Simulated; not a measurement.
# Ge7Mn2Rb3, r2SCAN +U: a self-consistent calculation at fixed positions

Program: an electronic-structure code (development build), plane waves with its own PAW datasets. The cell is a slab in vacuum. It was generated, and needn't be a real material.

## Input

Lengths are in Å, energies in eV and positions fractional. Keys for the starting density, mixing and convergence are left out.

```yaml
crystal:
  lattice:
    - [4.875752, 0.0, 0.0]
    - [0.018598, -4.743951, 0.0]
    - [0.0, 0.0, 27.1105115]
  atoms:
    - { symbol: Ge, position: [0.958439, 0.077604, 0.31822824] }
    - { symbol: Mn, position: [0.464099, 0.540556, 0.41285462] }
    - { symbol: Mn, position: [0.965648, 0.049138, 0.67827085] }
    - { symbol: Ge, position: [0.514059, 0.092919, 0.68646848] }
    - { symbol: Ge, position: [0.981222, 0.488235, 0.67838449] }
    - { symbol: Ge, position: [0.967064, 0.498816, 0.41403346] }
    - { symbol: Ge, position: [0.438215, 0.000504, 0.39562315] }
    - { symbol: Ge, position: [0.472401, 0.561041, 0.4998465] }
    - { symbol: Ge, position: [0.966554, 0.059305, 0.59895333] }
    - { symbol: Rb, position: [0.476849, 0.553289, 0.31353153] }
    - { symbol: Rb, position: [0.472951, 0.524148, 0.61585828] }
    - { symbol: Rb, position: [0.969386, 0.043483, 0.48562404] }
kpoints:
  mp_grid: { grid: [4, 4, 1], shift: [0.0, 0.5, 0.0] }
magnetization:
  spin_polarized: false
scf:
  occupations: { method: methfessel_paxton, width: 0.0971 }
  lower_state_search: "off"
hamiltonian:
  pseudopotentials: { kind: paw }
  xc: r2scan
  hubbard:
    projectors: all-electron-ortho-atomic
    sites: [{ species: Mn, l: d, u_eff: 1.03 }]
efield:
  axis: 3
  dipole_correction: true
basis:
  ecutwfc: 500
```

## Result

- Free energy: -47750.5905 eV per cell, -3979.2159 eV per atom (its zero depends on the PAW datasets)
- Energy extrapolated to zero smearing: -47750.5915 eV per cell
- Valence electrons: 155
- k-points at the start of the run: 8
- Spin: not polarised

Electrons near each atom are the smooth valence density's integral over a sphere (radii in Å: Ge 1.40, Mn 1.40, Rb 1.40). The spheres may overlap, only waves up to 11 Å⁻¹ are summed, and the values aren't ionic charges.

| Atom | Electrons |
|---|---|
| Ge 1 | 12.54 |
| Mn 2 | 14.87 |
| Mn 3 | 15.18 |
| Ge 4 | 12.87 |
| Ge 5 | 13.07 |
| Ge 6 | 12.78 |
| Ge 7 | 12.89 |
| Ge 8 | 12.73 |
| Ge 9 | 12.96 |
| Rb 10 | 7.55 |
| Rb 11 | 7.60 |
| Rb 12 | 7.53 |

Eigenvalues of the Hubbard occupation matrices (for one spin):

- Mn 2 3d: 0.52 0.54 0.61 0.66 0.73
- Mn 3 3d: 0.50 0.53 0.62 0.65 0.75

Long-wave Fourier components of the smooth valence density, as its integral over the cell times exp(-iG·r), in electrons:

| h k l | d, Å | Re | Im |
|---|---|---|---|
| 0 0 1 | 27.110 | -104 | 7.73 |
| 0 0 2 | 13.555 | 2.09 | 3.03 |
| 0 0 3 | 9.037 | 53.8 | -27.0 |
| 0 0 4 | 6.778 | -32.4 | 40.0 |
| 0 0 5 | 5.422 | -12.1 | -26.2 |
| 1 0 0 | 4.876 | 5.74 | 3.04 |
| 1 0 1 | 4.799 | -4.49 | 16.2 |
| 1 0 -1 | 4.799 | 8.32 | -15.3 |
| 0 1 0 | 4.744 | 2.48 | -12.3 |
| 0 1 1 | 4.673 | 16.2 | 15.9 |
| 0 1 -1 | 4.673 | -4.62 | -8.97 |
| 1 0 2 | 4.588 | -7.63 | -27.7 |
| 1 0 -2 | 4.588 | -23.8 | 15.4 |
| 0 0 6 | 4.518 | 17.6 | -3.47 |

This state isn't known to be the ground state.
